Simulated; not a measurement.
# CuCrS2, PBEsol: a self-consistent calculation at fixed positions

Program: an electronic-structure code (development build), plane waves with its own PAW datasets. The cell is strained, with displaced atoms. It was generated, and needn't be a real material.

## Input

Lengths are in Å, energies in eV and positions fractional. Keys for the starting density, mixing and convergence are left out.

```yaml
crystal:
  lattice:
    - [3.515066, -0.072057, 0.016005]
    - [-1.819936, 3.070302, -0.041268]
    - [0.070255, -2.091613, 6.261538]
  atoms:
    - { symbol: Cu, position: [0.156111, 0.275274, 0.457874] }
    - { symbol: Cr, position: [0.964721, 0.943818, 0.997186] }
    - { symbol: S, position: [0.361272, 0.590694, 0.796452] }
    - { symbol: S, position: [0.714022, 0.434232, 0.204618] }
kpoints:
  mp_grid: { grid: [6, 6, 3], shift: [0.0, 0.5, 0.5] }
magnetization:
  spin_polarized: false
scf:
  occupations: { method: cold, width: 0.0183 }
  lower_state_search: "off"
hamiltonian:
  pseudopotentials: { kind: paw }
  xc: pbesol
basis:
  ecutwfc: 420
```

## Result

- Free energy: -11708.1787 eV per cell, -2927.0447 eV per atom (its zero depends on the PAW datasets)
- Energy extrapolated to zero smearing: -11708.1786 eV per cell
- Valence electrons: 45
- k-points at the start of the run: 54
- Spin: not polarised

Electrons near each atom are the smooth valence density's integral over a sphere (radii in Å: Cu 1.40, Cr 1.40, S 1.32). The spheres may overlap, only waves up to 11 Å⁻¹ are summed, and the values aren't ionic charges.

| Atom | Electrons |
|---|---|
| Cu 1 | 18.51 |
| Cr 2 | 13.75 |
| S 3 | 5.63 |
| S 4 | 5.44 |

Long-wave Fourier components of the smooth valence density, as the integral over the cell of the density times exp(-iG·r), in electrons:

| h k l | d, Å | Re | Im |
|---|---|---|---|
| 0 0 1 | 6.238 | -1.71 | -4.38 |
| 0 0 2 | 3.119 | 17.7 | 7.81 |
| 1 -1 0 | 3.044 | 19.9 | 8.73 |
| 0 1 -1 | 3.003 | 15.9 | 16.3 |
| 1 -1 1 | 2.955 | -3.24 | -12.5 |
| 1 0 0 | 2.948 | 14.8 | -9.37 |
| 0 1 0 | 2.866 | 2.06 | -10.5 |
| 1 0 -1 | 2.848 | -0.20 | 16.4 |
| 0 1 -2 | 2.570 | 3.19 | -8.02 |
| 1 -1 -1 | 2.559 | -0.20 | -8.02 |
| 1 0 1 | 2.514 | 0.38 | 10.1 |
| 1 -1 2 | 2.407 | 9.99 | 11.9 |
| 1 0 -2 | 2.339 | 8.03 | -11.1 |
| 0 1 1 | 2.331 | 3.79 | 15.6 |

This state isn't known to be the ground state. Spin polarisation was switched off, and a magnetic state may lie much lower.
